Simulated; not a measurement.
# Ag4Hg2S4, a composed functional: a self-consistent calculation at fixed positions

Program: an electronic-structure code (development build), plane waves with its own PAW datasets. The cell matches entry 9009717 of the Crystallography Open Database, at 0.973 times its volume per atom.

## Input

Lengths are in Å, energies in eV and positions fractional. Keys for the starting density, mixing and convergence are left out.

```yaml
crystal:
  lattice:
    - [4.002758, 0.0, 0.0]
    - [0.0, 7.932386, 0.0]
    - [-1.919756, 0.0, 6.232536]
  atoms:
    - { symbol: Ag, position: [0.6297, 0.1511, 0.4081] }
    - { symbol: Ag, position: [0.3703, 0.6511, 0.0919] }
    - { symbol: Ag, position: [0.3703, 0.8489, 0.5919] }
    - { symbol: Ag, position: [0.6297, 0.3489, 0.9081] }
    - { symbol: Hg, position: [0.0, 0.0, 0.0] }
    - { symbol: Hg, position: [0.0, 0.5, 0.5] }
    - { symbol: S, position: [0.2014, 0.3705, 0.2338] }
    - { symbol: S, position: [0.7986, 0.8705, 0.2662] }
    - { symbol: S, position: [0.7986, 0.6295, 0.7662] }
    - { symbol: S, position: [0.2014, 0.1295, 0.7338] }
kpoints:
  mp_grid: { grid: [5, 3, 3], shift: [0.0, 0.5, 0.0] }
magnetization:
  spin_polarized: false
scf:
  occupations: { method: cold, width: 0.147 }
  lower_state_search: "off"
hamiltonian:
  pseudopotentials: { kind: paw }
  xc:
    exchange: { pbe: { weight: 1.0, kappa: 0.788, mu: 0.1513 } }
    correlation: lyp
basis:
  ecutwfc: 420
```

## Result

- Free energy: -61059.3823 eV per cell, -6105.9382 eV per atom (its zero depends on the PAW datasets)
- Energy extrapolated to zero smearing: -61059.3823 eV per cell
- Valence electrons: 140
- k-points at the start of the run: 16
- Spin: not polarised

Electrons near each atom are the smooth valence density's integral over a sphere (radii in Å: Ag 1.40, Hg 1.40, S 1.32). The spheres may overlap, only waves up to 11 Å⁻¹ are summed, and the values aren't ionic charges.

| Atom | Electrons |
|---|---|
| Ag 1 | 18.04 |
| Ag 2 | 18.04 |
| Ag 3 | 18.04 |
| Ag 4 | 18.04 |
| Hg 5 | 18.70 |
| Hg 6 | 18.70 |
| S 7 | 5.39 |
| S 8 | 5.39 |
| S 9 | 5.39 |
| S 10 | 5.39 |

Long-wave Fourier components of the smooth valence density, as its integral over the cell times exp(-iG·r), in electrons:

| h k l | d, Å | Re | Im |
|---|---|---|---|
| 0 1 1 | 4.901 | 0.30 | 0.00 |
| 0 1 -1 | 4.901 | 0.30 | 0.00 |
| 0 2 0 | 3.966 | 10.0 | 0.00 |
| 1 0 0 | 3.825 | -6.27 | 0.00 |
| 1 1 0 | 3.446 | 23.8 | 0.00 |
| 1 -1 0 | 3.446 | -23.8 | 0.00 |
| 1 1 -1 | 3.424 | 24.6 | 0.00 |
| 1 -1 -1 | 3.424 | 24.6 | 0.00 |
| 0 2 1 | 3.346 | -15.8 | 0.00 |
| 0 2 -1 | 3.346 | 15.8 | 0.00 |
| 0 0 2 | 3.116 | 35.7 | 0.00 |
| 0 1 2 | 2.901 | 35.2 | 0.00 |
| 0 1 -2 | 2.901 | -35.2 | 0.00 |
| 1 0 -2 | 2.864 | 41.9 | 0.00 |

This state isn't known to be the ground state.
